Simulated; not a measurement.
# S2O8Co2, a composed functional: a self-consistent calculation at fixed positions

Program: an electronic-structure code (development build), plane waves with its own PAW datasets. The cell is a crystal's, with a point defect. It was generated, and needn't be a real material.

## Input

Lengths are in Å, energies in eV and positions fractional. Keys for the starting density, mixing and convergence are left out.

```yaml
crystal:
  lattice:
    - [8.640742, 0.031622, -0.008549]
    - [0.024437, 6.606442, 0.016122]
    - [-0.532348, 0.009427, 4.699395]
  atoms:
    - { symbol: S, position: [0.304732, 0.24503, 0.982984] }
    - { symbol: O, position: [0.67303, 0.750367, 0.011793] }
    - { symbol: S, position: [0.383439, 0.223478, 0.698166] }
    - { symbol: O, position: [0.628446, 0.751836, 0.263679] }
    - { symbol: Co, position: [0.995126, 0.987242, 0.953768] }
    - { symbol: Co, position: [0.003096, 0.49971, 0.984382] }
    - { symbol: O, position: [0.147698, 0.242211, 0.945196] }
    - { symbol: O, position: [0.851273, 0.760878, 0.086346] }
    - { symbol: O, position: [0.38365, 0.060013, 0.096431] }
    - { symbol: O, position: [0.599246, 0.567003, 0.8685] }
    - { symbol: O, position: [0.635032, 0.918012, 0.845761] }
    - { symbol: O, position: [0.396839, 0.430984, 0.101432] }
kpoints:
  mp_grid: { grid: [2, 3, 4], shift: [0.5, 0.0, 0.5] }
magnetization:
  spin_polarized: false
scf:
  occupations: { method: fermi_dirac, width: 0.0202 }
  lower_state_search: "off"
hamiltonian:
  pseudopotentials: { kind: paw }
  xc: { exchange: r2scan, correlation: pbesol }
basis:
  ecutwfc: 500
```

## Result

- Free energy: -16608.0021 eV per cell, -1384.0002 eV per atom (its zero depends on the PAW datasets)
- Energy extrapolated to zero smearing: -16607.9806 eV per cell
- Valence electrons: 94
- k-points at the start of the run: 12
- Spin: not polarised

Electrons near each atom are the smooth valence density's integral over a sphere (radii in Å: S 1.32, O 0.95, Co 1.39). The spheres may overlap, only waves up to 11 Å⁻¹ are summed, and the values aren't ionic charges.

| Atom | Electrons |
|---|---|
| S 1 | 10.58 |
| O 2 | 6.17 |
| S 3 | 6.15 |
| O 4 | 5.81 |
| Co 5 | 15.88 |
| Co 6 | 15.83 |
| O 7 | 6.20 |
| O 8 | 5.56 |
| O 9 | 5.89 |
| O 10 | 5.44 |
| O 11 | 5.68 |
| O 12 | 5.76 |

Long-wave Fourier components of the smooth valence density, as the integral over the cell of the density times exp(-iG·r), in electrons:

| h k l | d, Å | Re | Im |
|---|---|---|---|
| 1 0 0 | 8.585 | 8.91 | 1.29 |
| 0 1 0 | 6.606 | 1.55 | 3.34 |
| 1 1 0 | 5.255 | -29.4 | 0.11 |
| 1 -1 0 | 5.216 | 30.9 | 0.98 |
| 0 0 1 | 4.699 | 60.4 | 5.46 |
| 1 0 -1 | 4.334 | 19.0 | -4.75 |
| 2 0 0 | 4.292 | 23.1 | -2.26 |
| 1 0 1 | 3.938 | 20.7 | 4.55 |
| 0 1 1 | 3.838 | 6.58 | 5.28 |
| 0 1 -1 | 3.820 | -7.65 | -1.37 |
| 1 -1 -1 | 3.625 | 18.0 | -0.59 |
| 1 1 -1 | 3.623 | -15.8 | -3.00 |
| 2 1 0 | 3.612 | 9.09 | 2.29 |
| 2 -1 0 | 3.587 | -14.9 | 2.16 |

This state isn't known to be the ground state. Spin polarisation was switched off, and a magnetic state may lie much lower.
